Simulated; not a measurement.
# H2Ce6N6O, a composed functional: a self-consistent calculation at fixed positions

Program: an electronic-structure code (development build), plane waves with its own PAW datasets. The cell is a known structure type with other elements put in, at an estimated volume. It was generated, and needn't be a real material.

## Input

Lengths are in Å, energies in eV and positions fractional. Keys for the starting density, mixing and convergence are left out.

```yaml
crystal:
  lattice:
    - [4.583346, 2.646199, 3.162234]
    - [-4.583346, 2.646199, 3.162234]
    - [0.0, -5.292398, 3.162234]
  atoms:
    - { symbol: H, position: [0.3788, 0.3788, 0.3788] }
    - { symbol: H, position: [0.6212, 0.6212, 0.6212] }
    - { symbol: Ce, position: [0.20469, 0.3531, 0.89398] }
    - { symbol: Ce, position: [0.89398, 0.20469, 0.3531] }
    - { symbol: Ce, position: [0.3531, 0.89398, 0.20469] }
    - { symbol: Ce, position: [0.79531, 0.6469, 0.10602] }
    - { symbol: Ce, position: [0.10602, 0.79531, 0.6469] }
    - { symbol: Ce, position: [0.6469, 0.10602, 0.79531] }
    - { symbol: "N", position: [0.53504, 0.28034, 0.15707] }
    - { symbol: "N", position: [0.15707, 0.53504, 0.28034] }
    - { symbol: "N", position: [0.28034, 0.15707, 0.53504] }
    - { symbol: "N", position: [0.46496, 0.71966, 0.84293] }
    - { symbol: "N", position: [0.84293, 0.46496, 0.71966] }
    - { symbol: "N", position: [0.71966, 0.84293, 0.46496] }
    - { symbol: O, position: [0.0, 0.0, 0.0] }
kpoints:
  mp_grid: { grid: [3, 3, 3], shift: [0.5, 0.5, 0.5] }
magnetization:
  spin_polarized: false
scf:
  occupations: { method: fermi_dirac, width: 0.0329 }
  lower_state_search: "off"
hamiltonian:
  pseudopotentials: { kind: paw }
  xc: { exchange: pbe, correlation: lda }
total_charge: -1
basis:
  ecutwfc: 420
```

## Result

- Free energy: -42798.0195 eV per cell, -2853.2013 eV per atom (its zero depends on the PAW datasets)
- Energy extrapolated to zero smearing: -42797.9715 eV per cell
- Valence electrons: 111
- k-points at the start of the run: 6
- Spin: not polarised

Electrons near each atom are the smooth valence density's integral over a sphere (radii in Å: H 0.66, Ce 1.40, N 1.02, O 0.95). The spheres may overlap, only waves up to 11 Å⁻¹ are summed, and the values aren't ionic charges.

| Atom | Electrons |
|---|---|
| H 1 | 0.44 |
| H 2 | 0.44 |
| Ce 3 | 9.47 |
| Ce 4 | 9.47 |
| Ce 5 | 9.47 |
| Ce 6 | 9.47 |
| Ce 7 | 9.47 |
| Ce 8 | 9.47 |
| N 9 | 4.76 |
| N 10 | 4.76 |
| N 11 | 4.76 |
| N 12 | 4.76 |
| N 13 | 4.76 |
| N 14 | 4.76 |
| O 15 | 5.68 |

Long-wave Fourier components of the smooth valence density, as its integral over the cell times exp(-iG·r), in electrons:

| h k l | d, Å | Re | Im |
|---|---|---|---|
| 0 0 1 | 6.088 | 7.23 | 0.00 |
| 0 1 0 | 6.088 | 7.23 | 0.00 |
| 1 0 0 | 6.088 | 7.23 | 0.00 |
| 0 1 -1 | 4.583 | -4.88 | 0.00 |
| 1 0 -1 | 4.583 | -4.88 | 0.00 |
| 1 -1 0 | 4.583 | -4.88 | 0.00 |
| 1 0 1 | 4.072 | -3.60 | 0.00 |
| 0 1 1 | 4.072 | -3.60 | 0.00 |
| 1 1 0 | 4.072 | -3.60 | 0.00 |
| 1 -1 1 | 3.662 | 4.40 | 0.00 |
| 1 -1 -1 | 3.662 | 4.40 | 0.00 |
| 1 1 -1 | 3.662 | 4.40 | 0.00 |
| 1 1 1 | 3.162 | -1.56 | 0.00 |
| 0 0 2 | 3.044 | -6.64 | 0.00 |

This state isn't known to be the ground state.
